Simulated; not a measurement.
# O2SPr2Cu2, a composed functional: a self-consistent calculation at fixed positions

Program: an electronic-structure code (development build), plane waves with its own PAW datasets. The cell is a crystal's, with a point defect. It was generated, and needn't be a real material.

## Input

Lengths are in Å, energies in eV and positions fractional. Keys for the starting density, mixing and convergence are left out.

```yaml
crystal:
  lattice:
    - [4.078531, -0.001637, 0.00119]
    - [-0.001637, 4.079598, -0.000703]
    - [0.002548, -0.001505, 8.730979]
  atoms:
    - { symbol: O, position: [0.734331, 0.220375, 0.99727] }
    - { symbol: O, position: [0.245451, 0.751938, 0.006774] }
    - { symbol: S, position: [0.205649, 0.306985, 0.660459] }
    - { symbol: Pr, position: [0.256431, 0.245135, 0.171345] }
    - { symbol: Pr, position: [0.735964, 0.736358, 0.860089] }
    - { symbol: Cu, position: [0.731124, 0.281339, 0.509643] }
    - { symbol: Cu, position: [0.259278, 0.705229, 0.483127] }
kpoints:
  mp_grid: { grid: [5, 5, 2], shift: [0.0, 0.0, 0.5] }
magnetization:
  spin_polarized: false
scf:
  occupations: { method: methfessel_paxton, width: 0.0684 }
  lower_state_search: "off"
hamiltonian:
  pseudopotentials: { kind: paw }
  xc: { exchange: { pbe: 0.35, rpw86: 0.65 }, correlation: lyp }
basis:
  ecutwfc: 420
```

## Result

- Free energy: -29283.8008 eV per cell, -4183.4001 eV per atom (its zero depends on the PAW datasets)
- Energy extrapolated to zero smearing: -29283.8006 eV per cell
- Valence electrons: 82
- k-points at the start of the run: 25
- Spin: not polarised

Electrons near each atom are the smooth valence density's integral over a sphere (radii in Å: O 0.95, S 1.32, Pr 1.40, Cu 1.40). The spheres may overlap, only waves up to 11 Å⁻¹ are summed, and the values aren't ionic charges.

| Atom | Electrons |
|---|---|
| O 1 | 5.65 |
| O 2 | 5.64 |
| S 3 | 5.40 |
| Pr 4 | 10.29 |
| Pr 5 | 10.37 |
| Cu 6 | 18.36 |
| Cu 7 | 18.38 |

Long-wave Fourier components of the smooth valence density, as its integral over the cell times exp(-iG·r), in electrons:

| h k l | d, Å | Re | Im |
|---|---|---|---|
| 0 0 1 | 8.731 | -15.0 | 2.37 |
| 0 0 2 | 4.365 | 35.5 | -1.05 |
| 0 1 0 | 4.080 | -8.51 | -3.87 |
| 1 0 0 | 4.079 | -3.20 | -3.93 |
| 0 1 -1 | 3.696 | 14.9 | 4.78 |
| 1 0 1 | 3.696 | -10.4 | 3.54 |
| 0 1 1 | 3.696 | 2.77 | 1.87 |
| 1 0 -1 | 3.694 | 13.2 | 2.31 |
| 0 1 -2 | 2.981 | 11.0 | 2.95 |
| 1 0 2 | 2.981 | -11.1 | 2.41 |
| 0 1 2 | 2.980 | -21.9 | 2.39 |
| 1 0 -2 | 2.979 | 5.17 | 4.36 |
| 0 0 3 | 2.910 | -26.3 | 0.94 |
| 1 -1 0 | 2.885 | -23.4 | 1.68 |

This state isn't known to be the ground state.
